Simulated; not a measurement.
# Cd2Co4Rh4, HSE06: a self-consistent calculation at fixed positions

Program: an electronic-structure code (development build), plane waves with its own PAW datasets. The cell is a known structure type with other elements put in, at an estimated volume. It was generated, and needn't be a real material.

## Input

Lengths are in Å, energies in eV and positions fractional. Keys for the starting density, mixing and convergence are left out.

```yaml
crystal:
  lattice:
    - [6.551925, 0.0, 0.0]
    - [0.0, 6.551925, 0.0]
    - [0.0, 0.0, 3.30118]
  atoms:
    - { symbol: Cd, position: [0.0, 0.0, 0.0] }
    - { symbol: Cd, position: [0.5, 0.5, 0.0] }
    - { symbol: Co, position: [0.17621, 0.67621, 0.5] }
    - { symbol: Co, position: [0.32379, 0.17621, 0.5] }
    - { symbol: Co, position: [0.82379, 0.32379, 0.5] }
    - { symbol: Co, position: [0.67621, 0.82379, 0.5] }
    - { symbol: Rh, position: [0.3815, 0.8815, 0.0] }
    - { symbol: Rh, position: [0.1185, 0.3815, 0.0] }
    - { symbol: Rh, position: [0.6185, 0.1185, 0.0] }
    - { symbol: Rh, position: [0.8815, 0.6185, 0.0] }
kpoints:
  mp_grid: { grid: [2, 2, 4], shift: [0, 0, 0] }
magnetization:
  spin_polarized: false
scf:
  occupations: { method: gaussian, width: 0.0248 }
hamiltonian:
  pseudopotentials: { kind: paw }
  xc: hse06
basis:
  ecutwfc: 420
```

## Result

The hybrid ran on the mesh above. Its free energy and density were then corrected to a 3×3×5 mesh, by adding the change that a PBE run showed between the two meshes.

- Free energy: -62622.2889 eV per cell, -6262.2289 eV per atom (its zero depends on the PAW datasets)
- Valence electrons: 176
- k-points at the start of the run: 9
- Spin: not polarised

Electrons near each atom are the smooth valence density's integral over a sphere (radii in Å: Cd 1.40, Co 1.39, Rh 1.40). The spheres may overlap, only waves up to 11 Å⁻¹ are summed, and the values aren't ionic charges.

| Atom | Electrons |
|---|---|
| Cd 1 | 19.05 |
| Cd 2 | 19.05 |
| Co 3 | 16.70 |
| Co 4 | 16.70 |
| Co 5 | 16.70 |
| Co 6 | 16.70 |
| Rh 7 | 16.74 |
| Rh 8 | 16.74 |
| Rh 9 | 16.74 |
| Rh 10 | 16.74 |

Long-wave Fourier components of the smooth valence density, as its integral over the cell times exp(-iG·r), in electrons:

| h k l | d, Å | Re | Im |
|---|---|---|---|
| 1 1 0 | 4.633 | -8.54 | 0.00 |
| 1 -1 0 | 4.633 | -8.54 | 0.00 |
| 0 0 1 | 3.301 | 21.9 | 0.00 |
| 0 2 0 | 3.276 | 0.62 | 0.00 |
| 2 0 0 | 3.276 | 0.62 | 0.00 |
| 1 2 0 | 2.930 | -7.36 | 0.00 |
| 1 -2 0 | 2.930 | 7.36 | 0.00 |
| 2 1 0 | 2.930 | 7.36 | 0.00 |
| 2 -1 0 | 2.930 | -7.36 | 0.00 |
| 1 1 1 | 2.688 | 13.5 | 0.00 |
| 1 1 -1 | 2.688 | 13.5 | 0.00 |
| 1 -1 1 | 2.688 | 13.5 | 0.00 |
| 1 -1 -1 | 2.688 | 13.5 | 0.00 |
| 0 2 1 | 2.325 | 50.4 | 0.00 |

This state isn't known to be the ground state.
